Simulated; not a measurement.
# Pt4Bi8, r2SCAN: a self-consistent calculation at fixed positions

Program: an electronic-structure code (development build), plane waves with its own PAW datasets. The cell is a known structure type with other elements put in, at an estimated volume. It was generated, and needn't be a real material.

## Input

Lengths are in Å, energies in eV and positions fractional. Keys for the starting density, mixing and convergence are left out.

```yaml
crystal:
  lattice:
    - [6.693553, 0.0, 0.0]
    - [0.0, 6.693553, 0.0]
    - [0.0, 0.0, 6.693553]
  atoms:
    - { symbol: Pt, position: [0.0, 0.0, 0.0] }
    - { symbol: Pt, position: [0.5, 0.0, 0.5] }
    - { symbol: Pt, position: [0.5, 0.5, 0.0] }
    - { symbol: Pt, position: [0.0, 0.5, 0.5] }
    - { symbol: Bi, position: [0.3733, 0.3733, 0.3733] }
    - { symbol: Bi, position: [0.1267, 0.6267, 0.8733] }
    - { symbol: Bi, position: [0.8733, 0.1267, 0.6267] }
    - { symbol: Bi, position: [0.6267, 0.8733, 0.1267] }
    - { symbol: Bi, position: [0.6267, 0.6267, 0.6267] }
    - { symbol: Bi, position: [0.8733, 0.3733, 0.1267] }
    - { symbol: Bi, position: [0.1267, 0.8733, 0.3733] }
    - { symbol: Bi, position: [0.3733, 0.1267, 0.8733] }
kpoints:
  mp_grid: { grid: [3, 3, 3], shift: [0.5, 0.5, 0.5] }
magnetization:
  spin_polarized: false
scf:
  occupations: { method: fermi_dirac }
  lower_state_search: "off"
hamiltonian:
  pseudopotentials: { kind: paw }
  xc: r2scan
basis:
  ecutwfc: 500
```

## Result

- Free energy: -149438.8867 eV per cell, -12453.2406 eV per atom (its zero depends on the PAW datasets)
- Energy extrapolated to zero smearing: -149438.8339 eV per cell
- Valence electrons: 192
- k-points at the start of the run: 4
- Spin: not polarised

Electrons near each atom are the smooth valence density's integral over a sphere (radii in Å: Pt 1.40, Bi 1.40). The spheres may overlap, only waves up to 11 Å⁻¹ are summed, and the values aren't ionic charges.

| Atom | Electrons |
|---|---|
| Pt 1 | 17.10 |
| Pt 2 | 17.10 |
| Pt 3 | 17.10 |
| Pt 4 | 17.10 |
| Bi 5 | 12.91 |
| Bi 6 | 12.91 |
| Bi 7 | 12.91 |
| Bi 8 | 12.91 |
| Bi 9 | 12.91 |
| Bi 10 | 12.91 |
| Bi 11 | 12.91 |
| Bi 12 | 12.91 |

Long-wave Fourier components of the smooth valence density, as its integral over the cell times exp(-iG·r), in electrons:

| h k l | d, Å | Re | Im |
|---|---|---|---|
| 1 1 1 | 3.865 | 25.7 | 0.00 |
| 1 1 -1 | 3.865 | 25.7 | 0.00 |
| 1 -1 1 | 3.865 | 25.7 | 0.00 |
| 1 -1 -1 | 3.865 | 25.7 | 0.00 |
| 0 0 2 | 3.347 | 46.5 | 0.00 |
| 0 2 0 | 3.347 | 46.5 | 0.00 |
| 2 0 0 | 3.347 | 46.5 | 0.00 |
| 0 2 1 | 2.993 | 44.9 | 0.00 |
| 0 2 -1 | 2.993 | -44.9 | 0.00 |
| 1 0 2 | 2.993 | 44.9 | 0.00 |
| 1 0 -2 | 2.993 | -44.9 | 0.00 |
| 2 1 0 | 2.993 | 44.9 | 0.00 |
| 2 -1 0 | 2.993 | -44.9 | 0.00 |
| 1 1 2 | 2.733 | -28.3 | 0.00 |

This state isn't known to be the ground state.
